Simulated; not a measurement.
# O2Pd2, r2SCAN with spin-orbit coupling: a self-consistent calculation at fixed positions

Program: an electronic-structure code (development build), plane waves with its own PAW datasets. The cell is strained, with displaced atoms. It was generated, and needn't be a real material.

## Input

Lengths are in Å, energies in eV and positions fractional. Keys for the starting density, mixing and convergence are left out.

```yaml
crystal:
  lattice:
    - [3.036272, 0.000833, -0.021053]
    - [0.000833, 3.115978, -0.007309]
    - [-0.037016, -0.012852, 5.32264]
  atoms:
    - { symbol: O, position: [0.966385, 0.031188, 0.261688] }
    - { symbol: O, position: [0.005934, 0.003545, 0.754368] }
    - { symbol: Pd, position: [0.483857, 0.000897, 0.987866], spin: 1, spin_axis: [-0.00695, -0.00241, 0.99997] }
    - { symbol: Pd, position: [0.999239, 0.531065, 0.489916], spin: 1, spin_axis: [-0.00695, -0.00241, 0.99997] }
kpoints:
  mp_grid: { grid: [6, 6, 4], shift: [0.0, 0.0, 0.5] }
magnetization:
  noncollinear: true
  spin_orbit: true
scf:
  occupations: { method: fermi_dirac }
hamiltonian:
  pseudopotentials: { kind: paw_fr }
  xc: r2scan
basis:
  ecutwfc: 500
```

## Result

- Free energy: -15090.9182 eV per cell, -3772.7296 eV per atom (its zero depends on the PAW datasets)
- Energy extrapolated to zero smearing: -15090.9053 eV per cell
- Valence electrons: 48
- k-points at the start of the run: 144
- Spin: spinor wavefunctions, with every site's spin moment under 0.01 μB

Electrons near each atom are the smooth valence density's integral over a sphere (radii in Å: O 0.95, Pd 1.40). The spheres may overlap, only waves up to 11 Å⁻¹ are summed, and the values aren't ionic charges.

| Atom | Electrons |
|---|---|
| O 1 | 5.71 |
| O 2 | 5.73 |
| Pd 3 | 17.60 |
| Pd 4 | 17.55 |

Long-wave Fourier components of the smooth valence density, as the integral over the cell of the density times exp(-iG·r), in electrons:

| h k l | d, Å | Re | Im |
|---|---|---|---|
| 0 0 1 | 5.322 | -0.27 | 0.20 |
| 0 1 0 | 3.116 | 8.95 | 1.28 |
| 1 0 0 | 3.036 | 8.62 | -0.37 |
| 0 1 -1 | 2.695 | 21.3 | -3.60 |
| 0 1 1 | 2.683 | 20.1 | -0.54 |
| 0 0 2 | 2.661 | 12.8 | 3.76 |
| 1 0 -1 | 2.653 | -22.0 | 0.16 |
| 1 0 1 | 2.622 | -19.6 | -2.49 |
| 1 1 0 | 2.175 | -9.81 | 0.63 |
| 1 -1 0 | 2.174 | -10.0 | -1.28 |
| 0 1 -2 | 2.028 | -5.93 | 1.29 |
| 1 1 -1 | 2.023 | -0.61 | -2.05 |
| 0 1 2 | 2.019 | -6.07 | 2.90 |
| 1 -1 -1 | 2.017 | -1.43 | 0.45 |

This state isn't known to be the ground state.
